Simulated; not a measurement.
# Hg2O2, r2SCANh: a self-consistent calculation at fixed positions

Program: an electronic-structure code (development build), plane waves with its own PAW datasets. The cell is a known structure type with other elements put in, then strained and with its atoms displaced. It was generated, and needn't be a real material.

## Input

Lengths are in Å, energies in eV and positions fractional. Keys for the starting density, mixing and convergence are left out.

```yaml
crystal:
  lattice:
    - [1.989745, 3.230224, 0.025346]
    - [-1.837387, 3.142261, -0.022428]
    - [0.076451, 0.002695, 6.039668]
  atoms:
    - { symbol: Hg, position: [0.295876, 0.351669, 0.978066] }
    - { symbol: Hg, position: [0.613772, 0.714407, 0.50237] }
    - { symbol: O, position: [0.320881, 0.331564, 0.382316] }
    - { symbol: O, position: [0.690892, 0.634537, 0.873143] }
kpoints:
  mp_grid: { grid: [4, 4, 2], shift: [0, 0, 0] }
magnetization:
  spin_polarized: false
scf:
  occupations: { method: cold, width: 0.0717 }
hamiltonian:
  pseudopotentials: { kind: paw }
  xc: r2scanh
basis:
  ecutwfc: 500
```

## Result

The hybrid ran on the mesh above. Its free energy and density were then corrected to a 5×6×3 mesh, by adding the change that an r2SCAN run showed between the two meshes.

- Free energy: -28785.6614 eV per cell, -7196.4154 eV per atom (its zero depends on the PAW datasets)
- Valence electrons: 52
- k-points at the start of the run: 20
- Spin: not polarised

Electrons near each atom are the smooth valence density's integral over a sphere (radii in Å: Hg 1.40, O 0.95). The spheres may overlap, only waves up to 11 Å⁻¹ are summed, and the values aren't ionic charges.

| Atom | Electrons |
|---|---|
| Hg 1 | 18.47 |
| Hg 2 | 18.52 |
| O 3 | 5.54 |
| O 4 | 5.57 |

Long-wave Fourier components of the smooth valence density, as the integral over the cell of the density times exp(-iG·r), in electrons:

| h k l | d, Å | Re | Im |
|---|---|---|---|
| 0 0 1 | 6.038 | -0.42 | 2.87 |
| 1 0 0 | 3.348 | -17.9 | -3.98 |
| 0 1 0 | 3.212 | -16.2 | 1.70 |
| 1 1 0 | 3.184 | -18.9 | -1.40 |
| 0 0 2 | 3.019 | 25.0 | 12.0 |
| 1 0 1 | 2.955 | 1.97 | -14.5 |
| 1 0 -1 | 2.901 | 10.1 | -13.3 |
| 0 1 -1 | 2.861 | -1.14 | -14.6 |
| 1 1 1 | 2.816 | 2.93 | 13.8 |
| 1 1 -1 | 2.816 | -4.93 | 15.4 |
| 0 1 1 | 2.811 | -8.45 | -17.6 |
| 1 0 2 | 2.267 | -7.26 | -6.17 |
| 0 1 -2 | 2.223 | -10.1 | 6.93 |
| 1 0 -2 | 2.218 | -11.9 | 0.34 |

This state isn't known to be the ground state.
